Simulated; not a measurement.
# Pr6In2O2, PBE +U: a self-consistent calculation at fixed positions

Program: an electronic-structure code (development build), plane waves with its own PAW datasets. The cell is a slab in vacuum. It was generated, and needn't be a real material.

## Input

Lengths are in Å, energies in eV and positions fractional. Keys for the starting density, mixing and convergence are left out.

```yaml
crystal:
  lattice:
    - [4.963301, 0.0, 0.0]
    - [0.111042, -5.040352, 0.0]
    - [0.0, 0.0, 17.941536]
  atoms:
    - { symbol: Pr, position: [0.548322, 0.420074, 0.205172], spin: 2.0 }
    - { symbol: Pr, position: [0.49611, 0.420583, 0.465374], spin: -2.0 }
    - { symbol: Pr, position: [0.502959, 0.985681, 0.080738], spin: 2.0 }
    - { symbol: Pr, position: [0.536753, 0.934278, 0.333556], spin: -2.0 }
    - { symbol: Pr, position: [0.001747, 0.485514, 0.070451], spin: 2.0 }
    - { symbol: Pr, position: [0.012955, 0.450045, 0.344124], spin: -2.0 }
    - { symbol: In, position: [0.008871, 0.925697, 0.206607] }
    - { symbol: In, position: [0.969165, 0.899061, 0.478691] }
    - { symbol: O, position: [0.475308, 0.463752, 0.068047] }
    - { symbol: O, position: [0.470867, 0.404338, 0.343083] }
kpoints:
  mp_grid: { grid: [4, 4, 1], shift: [0.0, 0.5, 0.0] }
magnetization:
  spin_polarized: true
scf:
  occupations: { method: fermi_dirac }
hamiltonian:
  pseudopotentials: { kind: paw }
  xc: pbe
  hubbard:
    projectors: all-electron-ortho-atomic
    sites: [{ species: Pr, l: f, u_eff: 7.49 }]
basis:
  ecutwfc: 420
```

## Result

- Free energy: -53938.5998 eV per cell, -5393.8600 eV per atom (its zero depends on the PAW datasets)
- Energy extrapolated to zero smearing: -53938.4699 eV per cell
- Valence electrons: 116
- k-points at the start of the run: 8
- Spin: collinear
- Total spin moment of the cell: about 0.4 μB

Electrons near each atom are the smooth valence density's integral over a sphere (radii in Å: Pr 1.40, In 1.40, O 0.95). The spheres may overlap, only waves up to 11 Å⁻¹ are summed, and the values aren't ionic charges. The spin moments are the program's own, from other spheres that don't overlap.

| Atom | Electrons | Spin moment, μB |
|---|---|---|
| Pr 1 | 10.54 | 1.98 |
| Pr 2 | 10.48 | -1.89 |
| Pr 3 | 10.46 | 1.99 |
| Pr 4 | 10.51 | -1.94 |
| Pr 5 | 10.44 | 1.97 |
| Pr 6 | 10.55 | -1.92 |
| In 7 | 11.55 | -0.02 |
| In 8 | 11.43 | 0.02 |
| O 9 | 5.64 | -0.02 |
| O 10 | 5.75 | 0.02 |

Long-wave Fourier components of the smooth valence density, as its integral over the cell times exp(-iG·r), in electrons:

| h k l | d, Å | Re | Im |
|---|---|---|---|
| 0 0 1 | 17.942 | -6.87 | -69.3 |
| 0 0 2 | 8.971 | 6.77 | -1.52 |
| 0 0 3 | 5.981 | -4.12 | -24.8 |
| 0 1 0 | 5.040 | -8.18 | -1.25 |
| 1 0 0 | 4.962 | -7.40 | 3.60 |
| 0 1 1 | 4.853 | -4.21 | 3.01 |
| 0 1 -1 | 4.853 | -0.24 | -6.23 |
| 1 0 1 | 4.783 | -0.94 | 4.17 |
| 1 0 -1 | 4.783 | -5.62 | -8.08 |
| 0 0 4 | 4.485 | 1.94 | -10.1 |
| 0 1 2 | 4.394 | -1.95 | -1.93 |
| 0 1 -2 | 4.394 | -5.23 | 4.43 |
| 1 0 2 | 4.342 | 0.47 | -2.28 |
| 1 0 -2 | 4.342 | 0.65 | 0.53 |

This state isn't known to be the ground state. An open f shell has many self-consistent states, and a run often ends in a higher one.
